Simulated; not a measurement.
# La2Ge2Mg2, a composed functional: a self-consistent calculation at fixed positions

Program: an electronic-structure code (development build), plane waves with its own PAW datasets. The cell is a known structure type with other elements put in, at an estimated volume, with no exact symmetry. It was generated, and needn't be a real material.

## Input

Lengths are in Å, energies in eV and positions fractional. Keys for the starting density, mixing and convergence are left out.

```yaml
crystal:
  lattice:
    - [4.60327796, 0.00563938, 0.00256793]
    - [0.00563938, 4.46892373, -0.01366442]
    - [0.00423759, -0.02255148, 7.34674434]
  atoms:
    - { symbol: La, position: [0.751335, 0.244228, 0.497142] }
    - { symbol: La, position: [0.252939, 0.767044, 0.484776] }
    - { symbol: Ge, position: [0.232284, 0.267706, 0.760928] }
    - { symbol: Ge, position: [0.775831, 0.733506, 0.240866] }
    - { symbol: Mg, position: [0.295355, 0.265787, 0.183062] }
    - { symbol: Mg, position: [0.773941, 0.757431, 0.859558] }
kpoints:
  mp_grid: { grid: [4, 4, 3], shift: [0.5, 0.0, 0.0] }
magnetization:
  spin_polarized: false
scf:
  occupations: { method: gaussian, width: 0.0264 }
  lower_state_search: "off"
hamiltonian:
  pseudopotentials: { kind: paw }
  xc: { exchange: r2scan, correlation: pbesol }
basis:
  ecutwfc: 500
```

## Result

- Free energy: -25023.4562 eV per cell, -4170.5760 eV per atom (its zero depends on the PAW datasets)
- Energy extrapolated to zero smearing: -25023.4562 eV per cell
- Valence electrons: 70
- k-points at the start of the run: 24
- Spin: not polarised

Electrons near each atom are the smooth valence density's integral over a sphere (radii in Å: La 1.40, Ge 1.40, Mg 1.40). The spheres may overlap, only waves up to 11 Å⁻¹ are summed, and the values aren't ionic charges.

| Atom | Electrons |
|---|---|
| La 1 | 8.47 |
| La 2 | 8.47 |
| Ge 3 | 12.97 |
| Ge 4 | 13.13 |
| Mg 5 | 8.83 |
| Mg 6 | 8.70 |

Long-wave Fourier components of the smooth valence density, as its integral over the cell times exp(-iG·r), in electrons:

| h k l | d, Å | Re | Im |
|---|---|---|---|
| 0 0 1 | 7.347 | -6.84 | -2.36 |
| 1 0 0 | 4.603 | 2.09 | 0.13 |
| 0 1 0 | 4.469 | -2.00 | -0.03 |
| 1 0 1 | 3.903 | 8.83 | 4.12 |
| 1 0 -1 | 3.899 | -8.62 | -0.65 |
| 0 1 -1 | 3.828 | -10.3 | 0.90 |
| 0 1 1 | 3.808 | 8.18 | 2.59 |
| 0 0 2 | 3.673 | -17.5 | 3.36 |
| 1 1 0 | 3.210 | -25.2 | 4.32 |
| 1 -1 0 | 3.202 | 25.1 | -2.73 |
| 1 1 -1 | 2.946 | -17.6 | 2.09 |
| 1 -1 1 | 2.941 | 10.6 | -1.23 |
| 1 1 1 | 2.938 | -13.8 | 2.55 |
| 1 -1 -1 | 2.930 | 21.1 | -0.37 |

This state isn't known to be the ground state.
